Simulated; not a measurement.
# Ca10Hg6, a composed functional: a self-consistent calculation at fixed positions

Program: an electronic-structure code (development build), plane waves with its own PAW datasets. The cell is a slab in vacuum. It was generated, and needn't be a real material.

## Input

Lengths are in Å, energies in eV and positions fractional. Keys for the starting density, mixing and convergence are left out.

```yaml
crystal:
  lattice:
    - [8.211465, 0.0, 0.0]
    - [4.110291, 8.325033, 0.0]
    - [0.0, 0.0, 23.59059548]
  atoms:
    - { symbol: Ca, position: [0.304491, 0.728567, 0.36031308] }
    - { symbol: Ca, position: [0.356697, 0.941799, 0.508909] }
    - { symbol: Ca, position: [0.821687, 0.019414, 0.5579008] }
    - { symbol: Ca, position: [0.762665, 0.802595, 0.41220834] }
    - { symbol: Ca, position: [0.304518, 0.723193, 0.61909547] }
    - { symbol: Ca, position: [0.586098, 0.48217, 0.46905787] }
    - { symbol: Ca, position: [0.128557, 0.403667, 0.41422108] }
    - { symbol: Ca, position: [0.844507, 0.633592, 0.5683366] }
    - { symbol: Ca, position: [0.952605, 0.097916, 0.41129606] }
    - { symbol: Ca, position: [0.330842, 0.330887, 0.56225959] }
    - { symbol: Hg, position: [0.140175, 0.714639, 0.49052137] }
    - { symbol: Hg, position: [0.514193, 0.94666, 0.63968693] }
    - { symbol: Hg, position: [0.354548, 0.037346, 0.37604435] }
    - { symbol: Hg, position: [0.991823, 0.268469, 0.52616959] }
    - { symbol: Hg, position: [0.541109, 0.167367, 0.45261258] }
    - { symbol: Hg, position: [0.659502, 0.396772, 0.60447831] }
kpoints:
  mp_grid: { grid: [3, 2, 1], shift: [0.0, 0.0, 0.0] }
magnetization:
  spin_polarized: false
scf:
  occupations: { method: fermi_dirac, width: 0.0815 }
  lower_state_search: "off"
hamiltonian:
  pseudopotentials: { kind: paw }
  xc: { exchange: r2scan, correlation: pbe }
efield:
  axis: 3
  dipole_correction: true
basis:
  ecutwfc: 500
```

## Result

- Free energy: -101172.4814 eV per cell, -6323.2801 eV per atom (its zero depends on the PAW datasets)
- Energy extrapolated to zero smearing: -101172.3405 eV per cell
- Valence electrons: 220
- k-points at the start of the run: 4
- Spin: not polarised

Electrons near each atom are the smooth valence density's integral over a sphere (radii in Å: Ca 1.40, Hg 1.40). The spheres may overlap, only waves up to 11 Å⁻¹ are summed, and the values aren't ionic charges.

| Atom | Electrons |
|---|---|
| Ca 1 | 8.29 |
| Ca 2 | 8.34 |
| Ca 3 | 8.31 |
| Ca 4 | 8.30 |
| Ca 5 | 8.30 |
| Ca 6 | 8.33 |
| Ca 7 | 8.30 |
| Ca 8 | 8.31 |
| Ca 9 | 8.33 |
| Ca 10 | 8.34 |
| Hg 11 | 18.60 |
| Hg 12 | 18.53 |
| Hg 13 | 18.62 |
| Hg 14 | 18.63 |
| Hg 15 | 18.66 |
| Hg 16 | 18.59 |

Long-wave Fourier components of the smooth valence density, as its integral over the cell times exp(-iG·r), in electrons:

| h k l | d, Å | Re | Im |
|---|---|---|---|
| 0 0 1 | 23.591 | -186 | 3.38 |
| 0 0 2 | 11.795 | 105 | -3.89 |
| 0 1 0 | 8.325 | 22.2 | -10.4 |
| 0 0 3 | 7.864 | -21.3 | 0.94 |
| 0 1 1 | 7.851 | -15.3 | 1.49 |
| 0 1 -1 | 7.851 | -12.6 | 24.7 |
| 1 1 0 | 7.366 | -4.06 | -7.64 |
| 1 0 0 | 7.363 | -26.3 | -12.2 |
| 1 1 1 | 7.031 | 4.30 | 7.61 |
| 1 1 -1 | 7.031 | -3.76 | -3.46 |
| 1 0 1 | 7.029 | -5.65 | -0.97 |
| 1 0 -1 | 7.029 | 34.6 | 17.7 |
| 0 1 2 | 6.802 | -2.87 | 2.73 |
| 0 1 -2 | 6.802 | -5.82 | -38.0 |

This state isn't known to be the ground state.
